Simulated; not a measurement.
# Pr2N2, PBE +U: a self-consistent calculation at fixed positions

Program: an electronic-structure code (development build), plane waves with its own PAW datasets. The cell is a known structure type with other elements put in, at an estimated volume. It was generated, and needn't be a real material.

## Input

Lengths are in Å, energies in eV and positions fractional. Keys for the starting density, mixing and convergence are left out.

```yaml
crystal:
  lattice:
    - [2.46909335, 2.46909335, 0.0]
    - [-2.46909335, 2.46909335, 0.0]
    - [0.0, 0.0, 4.93818669]
  atoms:
    - { symbol: Pr, position: [0.0, 0.0, 0.0], spin: 2.0 }
    - { symbol: Pr, position: [0.5, 0.5, 0.5], spin: 2.0 }
    - { symbol: "N", position: [0.0, 0.0, 0.5] }
    - { symbol: "N", position: [0.5, 0.5, 0.0] }
kpoints:
  mp_grid: { grid: [5, 5, 4], shift: [0.0, 0.0, 0.0] }
magnetization:
  spin_polarized: true
scf:
  occupations: { method: fermi_dirac, width: 0.0259 }
hamiltonian:
  pseudopotentials: { kind: paw }
  xc: pbe
  hubbard:
    projectors: all-electron-ortho-atomic
    sites: [{ species: Pr, l: f, u_eff: 3.66 }]
basis:
  ecutwfc: 420
```

## Result

- Free energy: -14640.6803 eV per cell, -3660.1701 eV per atom (its zero depends on the PAW datasets)
- Energy extrapolated to zero smearing: -14640.6799 eV per cell
- Valence electrons: 36
- k-points at the start of the run: 51 (the crystal's symmetry wasn't imposed)
- Spin: collinear
- Total spin moment of the cell: about 3.9 μB

Electrons near each atom are the smooth valence density's integral over a sphere (radii in Å: Pr 1.40, N 1.02). The spheres may overlap, only waves up to 11 Å⁻¹ are summed, and the values aren't ionic charges. The spin moments are the program's own, from other spheres that don't overlap.

| Atom | Electrons | Spin moment, μB |
|---|---|---|
| Pr 1 | 10.64 | 1.85 |
| Pr 2 | 10.64 | 1.85 |
| N 3 | 4.88 | -0.10 |
| N 4 | 4.88 | -0.10 |

Long-wave Fourier components of the smooth valence density, as its integral over the cell times exp(-iG·r), in electrons:

| h k l | d, Å | Re | Im |
|---|---|---|---|
| 0 1 1 | 2.851 | 3.72 | 0.00 |
| 0 1 -1 | 2.851 | 3.72 | 0.00 |
| 1 0 1 | 2.851 | 3.73 | 0.00 |
| 1 0 -1 | 2.851 | 3.73 | 0.00 |
| 1 1 0 | 2.469 | 13.9 | 0.00 |
| 1 -1 0 | 2.469 | 13.9 | 0.00 |
| 0 0 2 | 2.469 | 13.9 | 0.00 |
| 2 0 0 | 1.746 | 5.96 | 0.00 |
| 0 2 0 | 1.746 | 5.91 | 0.00 |
| 1 1 2 | 1.746 | 5.84 | 0.00 |
| 1 1 -2 | 1.746 | 5.84 | 0.00 |
| 1 -1 2 | 1.746 | 5.85 | 0.00 |
| 1 -1 -2 | 1.746 | 5.85 | 0.00 |
| 2 0 1 | 1.646 | 0.06 | 0.00 |

This state isn't known to be the ground state. An open f shell has many self-consistent states, and a run often ends in a higher one.
